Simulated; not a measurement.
# Cl7, a composed functional: a self-consistent calculation at fixed positions

Program: an electronic-structure code (development build), plane waves with its own PAW datasets. The system is an isolated atom, molecule or cluster in a periodic box.

## Input

Lengths are in Å, energies in eV and positions fractional. Keys for the starting density, mixing and convergence are left out.

```yaml
crystal:
  lattice:
    - [10.980603, 0.0, 0.0]
    - [0.0, 11.08823, 0.0]
    - [0.0, 0.0, 10.73053]
  atoms:
    - { symbol: Cl, position: [0.495318084, 0.501369602, 0.50430594] }
    - { symbol: Cl, position: [0.675432776, 0.525957336, 0.420919289] }
    - { symbol: Cl, position: [0.431700803, 0.439949427, 0.332131215] }
    - { symbol: Cl, position: [0.324567224, 0.476649071, 0.578272439] }
    - { symbol: Cl, position: [0.566273873, 0.559541463, 0.667868785] }
    - { symbol: Cl, position: [0.449540398, 0.67858317, 0.452934056] }
    - { symbol: Cl, position: [0.540653801, 0.32141683, 0.550545399] }
kpoints:
  mp_grid: { grid: [1, 1, 1], shift: [0.0, 0.0, 0.0] }
magnetization:
  spin_polarized: false
scf:
  occupations: { method: fermi_dirac }
  lower_state_search: "off"
hamiltonian:
  pseudopotentials: { kind: paw }
  xc: { exchange: pbe, correlation: lda }
basis:
  ecutwfc: 420
```

## Result

- Free energy: -7677.1122 eV per cell, -1096.7303 eV per atom (its zero depends on the PAW datasets)
- Energy extrapolated to zero smearing: -7676.9676 eV per cell
- Valence electrons: 49
- k-points at the start of the run: 1
- Spin: not polarised

Electrons near each atom are the smooth valence density's integral over a sphere (radii in Å: Cl 1.28). The spheres may overlap, only waves up to 11 Å⁻¹ are summed, and the values aren't ionic charges.

| Atom | Electrons |
|---|---|
| Cl 1 | 6.97 |
| Cl 2 | 6.14 |
| Cl 3 | 6.22 |
| Cl 4 | 6.24 |
| Cl 5 | 6.28 |
| Cl 6 | 6.20 |
| Cl 7 | 6.19 |

Long-wave Fourier components of the smooth valence density, as its integral over the cell times exp(-iG·r), in electrons:

| h k l | d, Å | Re | Im |
|---|---|---|---|
| 0 1 0 | 11.088 | -37.7 | 0.14 |
| 1 0 0 | 10.981 | -37.3 | -0.63 |
| 0 0 1 | 10.730 | -37.3 | 0.24 |
| 1 1 0 | 7.802 | 27.2 | 0.41 |
| 1 -1 0 | 7.802 | 28.0 | 0.38 |
| 0 1 1 | 7.711 | 28.2 | -0.34 |
| 0 1 -1 | 7.711 | 27.6 | 0.00 |
| 1 0 1 | 7.675 | 27.9 | 0.24 |
| 1 0 -1 | 7.675 | 28.3 | 0.88 |
| 1 1 1 | 6.310 | -21.2 | -0.07 |
| 1 1 -1 | 6.310 | -20.0 | -0.57 |
| 1 -1 1 | 6.310 | -20.0 | -0.16 |
| 1 -1 -1 | 6.310 | -19.0 | -0.57 |
| 0 2 0 | 5.544 | 17.3 | -0.24 |

This state isn't known to be the ground state.
